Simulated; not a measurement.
# Hg4Se4, a composed functional: a self-consistent calculation at fixed positions

Program: an electronic-structure code (development build), plane waves with its own PAW datasets. The cell is strained, with displaced atoms. It was generated, and needn't be a real material.

## Input

Lengths are in Å, energies in eV and positions fractional. Keys for the starting density, mixing and convergence are left out.

```yaml
crystal:
  lattice:
    - [-3.077475, -0.004742, 3.074847]
    - [3.073182, -6.148279, 3.080039]
    - [3.086567, 6.15218, 3.074454]
  atoms:
    - { symbol: Hg, position: [0.994734, 0.968381, 0.00266] }
    - { symbol: Hg, position: [0.943599, 0.522193, 0.54688] }
    - { symbol: Hg, position: [0.52381, 0.990367, 0.517577] }
    - { symbol: Hg, position: [0.553401, 0.479464, 0.994721] }
    - { symbol: Se, position: [0.00784, 0.131869, 0.375775] }
    - { symbol: Se, position: [0.977825, 0.620701, 0.936462] }
    - { symbol: Se, position: [0.45288, 0.092658, 0.856891] }
    - { symbol: Se, position: [0.468277, 0.532089, 0.380454] }
kpoints:
  mp_grid: { grid: [4, 3, 3], shift: [0.0, 0.5, 0.0] }
magnetization:
  spin_polarized: false
scf:
  occupations: { method: gaussian, width: 0.0882 }
  lower_state_search: "off"
hamiltonian:
  pseudopotentials: { kind: paw }
  xc: { exchange: { b88: 0.5, slater: 0.5 }, correlation: pbe }
basis:
  ecutwfc: 420
```

## Result

- Free energy: -76216.9757 eV per cell, -9527.1220 eV per atom (its zero depends on the PAW datasets)
- Energy extrapolated to zero smearing: -76216.9752 eV per cell
- Valence electrons: 144
- k-points at the start of the run: 19
- Spin: not polarised

Electrons near each atom are the smooth valence density's integral over a sphere (radii in Å: Hg 1.40, Se 1.40). The spheres may overlap, only waves up to 11 Å⁻¹ are summed, and the values aren't ionic charges.

| Atom | Electrons |
|---|---|
| Hg 1 | 18.62 |
| Hg 2 | 18.62 |
| Hg 3 | 18.54 |
| Hg 4 | 18.68 |
| Se 5 | 14.88 |
| Se 6 | 15.27 |
| Se 7 | 15.03 |
| Se 8 | 15.00 |

Long-wave Fourier components of the smooth valence density, as its integral over the cell times exp(-iG·r), in electrons:

| h k l | d, Å | Re | Im |
|---|---|---|---|
| 0 0 1 | 7.110 | 2.27 | 4.32 |
| 0 1 0 | 7.104 | -2.87 | -1.05 |
| 0 1 -1 | 6.150 | 4.15 | 3.29 |
| 0 1 1 | 4.354 | -3.19 | 10.6 |
| 1 0 0 | 4.350 | 0.74 | 8.24 |
| 1 0 -1 | 3.714 | 7.83 | 3.03 |
| 1 1 0 | 3.711 | -1.94 | -0.33 |
| 0 1 -2 | 3.711 | -15.8 | 7.71 |
| 1 -1 0 | 3.709 | 4.86 | -18.3 |
| 0 2 -1 | 3.708 | -6.73 | 2.28 |
| 1 0 1 | 3.708 | 4.24 | -3.31 |
| 1 1 -1 | 3.555 | 35.2 | 48.7 |
| 0 0 2 | 3.555 | 60.1 | 33.7 |
| 0 2 0 | 3.552 | 69.4 | -32.7 |

This state isn't known to be the ground state.
